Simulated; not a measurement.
# AlRb2Cl6, PBE: a self-consistent calculation at fixed positions

Program: an electronic-structure code (development build), plane waves with its own PAW datasets. The cell is disordered. It was generated, and needn't be a real material.

## Input

Lengths are in Å, energies in eV and positions fractional. Keys for the starting density, mixing and convergence are left out.

```yaml
crystal:
  lattice:
    - [8.015462, 1.599729, -1.112676]
    - [-0.392596, 5.82232, -0.872397]
    - [0.538891, 1.393806, 5.505045]
  atoms:
    - { symbol: Al, position: [0.360459, 0.720823, 0.91344] }
    - { symbol: Rb, position: [0.447943, 0.200784, 0.533081] }
    - { symbol: Rb, position: [0.773274, 0.369872, 0.999268] }
    - { symbol: Cl, position: [0.265929, 0.752387, 0.375383] }
    - { symbol: Cl, position: [0.107061, 0.065735, 0.784527] }
    - { symbol: Cl, position: [0.0913, 0.541946, 0.68262] }
    - { symbol: Cl, position: [0.160806, 0.433907, 0.131062] }
    - { symbol: Cl, position: [0.961145, 0.821192, 0.095811] }
    - { symbol: Cl, position: [0.613058, 0.88583, 0.114111] }
kpoints:
  mp_grid: { grid: [3, 3, 3], shift: [0.5, 0.0, 0.5] }
magnetization:
  spin_polarized: false
scf:
  occupations: { method: fermi_dirac }
  lower_state_search: "off"
hamiltonian:
  pseudopotentials: { kind: paw }
  xc: pbe
basis:
  ecutwfc: 420
```

## Result

- Free energy: -13553.3637 eV per cell, -1505.9293 eV per atom (its zero depends on the PAW datasets)
- Energy extrapolated to zero smearing: -13553.2143 eV per cell
- Valence electrons: 63
- k-points at the start of the run: 14
- Spin: not polarised

Electrons near each atom are the smooth valence density's integral over a sphere (radii in Å: Al 1.40, Rb 1.40, Cl 1.28). The spheres may overlap, only waves up to 11 Å⁻¹ are summed, and the values aren't ionic charges.

| Atom | Electrons |
|---|---|
| Al 1 | 1.58 |
| Rb 2 | 7.45 |
| Rb 3 | 7.45 |
| Cl 4 | 6.13 |
| Cl 5 | 6.10 |
| Cl 6 | 6.09 |
| Cl 7 | 6.13 |
| Cl 8 | 6.11 |
| Cl 9 | 6.16 |

Long-wave Fourier components of the smooth valence density, as its integral over the cell times exp(-iG·r), in electrons:

| h k l | d, Å | Re | Im |
|---|---|---|---|
| 1 0 0 | 8.160 | 6.92 | -10.2 |
| 0 1 0 | 5.812 | -1.41 | 2.05 |
| 0 0 1 | 5.680 | 9.58 | -2.26 |
| 1 1 0 | 5.100 | -3.32 | 6.43 |
| 1 0 -1 | 4.672 | 5.61 | 7.70 |
| 1 0 1 | 4.652 | 11.1 | 16.7 |
| 1 -1 0 | 4.437 | -8.57 | -1.36 |
| 0 1 1 | 4.263 | 6.62 | 2.18 |
| 2 0 0 | 4.080 | 0.24 | -8.73 |
| 1 1 1 | 3.950 | 4.67 | -4.18 |
| 0 1 -1 | 3.888 | -8.96 | 2.31 |
| 1 1 -1 | 3.656 | -3.78 | -6.13 |
| 1 -1 -1 | 3.627 | -2.65 | 2.57 |
| 2 1 0 | 3.596 | 8.57 | 0.94 |

This state isn't known to be the ground state.
